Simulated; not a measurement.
# Ge4Cu4Tb2, PBE: a self-consistent calculation at fixed positions

Program: an electronic-structure code (development build), plane waves with its own PAW datasets. The cell is a known structure type with other elements put in, at an estimated volume. It was generated, and needn't be a real material.

## Input

Lengths are in Å, energies in eV and positions fractional. Keys for the starting density, mixing and convergence are left out.

```yaml
crystal:
  lattice:
    - [4.07716362, 4.07716362, 0.0]
    - [-4.07716362, 4.07716362, 0.0]
    - [2.03858231, 2.03858231, -5.0890295]
  atoms:
    - { symbol: Ge, position: [0.38, 0.0, 0.24] }
    - { symbol: Ge, position: [0.88, 0.5, 0.24] }
    - { symbol: Ge, position: [0.12, 0.5, 0.76] }
    - { symbol: Ge, position: [0.62, 0.0, 0.76] }
    - { symbol: Cu, position: [0.0, 0.75, 0.5], spin: 1.0 }
    - { symbol: Cu, position: [0.5, 0.25, 0.5], spin: 1.0 }
    - { symbol: Cu, position: [0.0, 0.25, 0.5], spin: 1.0 }
    - { symbol: Cu, position: [0.5, 0.75, 0.5], spin: 1.0 }
    - { symbol: Tb, position: [0.0, 0.0, 0.0], spin: 6.0 }
    - { symbol: Tb, position: [0.5, 0.5, 0.0], spin: 6.0 }
kpoints:
  mp_grid: { grid: [4, 3, 4], shift: [0.0, 0.5, 0.0] }
magnetization:
  spin_polarized: true
scf:
  occupations: { method: fermi_dirac }
hamiltonian:
  pseudopotentials: { kind: paw }
  xc: pbe
basis:
  ecutwfc: 420
```

## Result

- Free energy: -63573.1892 eV per cell, -6357.3189 eV per atom (its zero depends on the PAW datasets)
- Energy extrapolated to zero smearing: -63572.9707 eV per cell
- Valence electrons: 170
- k-points at the start of the run: 26 (the crystal's symmetry wasn't imposed)
- Spin: collinear
- Total spin moment of the cell: about 11.6 μB

Electrons near each atom are the smooth valence density's integral over a sphere (radii in Å: Ge 1.40, Cu 1.40, Tb 1.40). The spheres may overlap, only waves up to 11 Å⁻¹ are summed, and the values aren't ionic charges. The spin moments are the program's own, from other spheres that don't overlap.

| Atom | Electrons | Spin moment, μB |
|---|---|---|
| Ge 1 | 13.26 | -0.01 |
| Ge 2 | 13.26 | -0.01 |
| Ge 3 | 13.26 | -0.01 |
| Ge 4 | 13.26 | -0.01 |
| Cu 5 | 18.76 | -0.01 |
| Cu 6 | 18.76 | -0.01 |
| Cu 7 | 18.76 | -0.01 |
| Cu 8 | 18.76 | -0.01 |
| Tb 9 | 16.87 | 5.82 |
| Tb 10 | 16.87 | 5.81 |

Long-wave Fourier components of the smooth valence density, as its integral over the cell times exp(-iG·r), in electrons:

| h k l | d, Å | Re | Im |
|---|---|---|---|
| 0 0 1 | 5.089 | -34.6 | 0.00 |
| 1 1 1 | 3.785 | -4.84 | 0.00 |
| 1 -1 1 | 3.785 | -4.84 | 0.00 |
| 1 1 0 | 3.785 | -4.84 | 0.00 |
| 1 -1 0 | 3.785 | -4.84 | 0.00 |
| 0 2 0 | 2.883 | 2.85 | 0.00 |
| 2 0 1 | 2.883 | 2.83 | 0.00 |
| 1 1 2 | 2.608 | 43.1 | 0.00 |
| 1 -1 2 | 2.608 | 43.1 | 0.00 |
| 1 1 -1 | 2.608 | 43.1 | 0.00 |
| 1 -1 -1 | 2.608 | 43.1 | 0.00 |
| 0 0 2 | 2.545 | 38.6 | 0.00 |
| 2 0 2 | 2.508 | 74.9 | 0.00 |
| 0 2 1 | 2.508 | 74.9 | 0.00 |

This state isn't known to be the ground state. An open f shell has many self-consistent states, and a run often ends in a higher one.
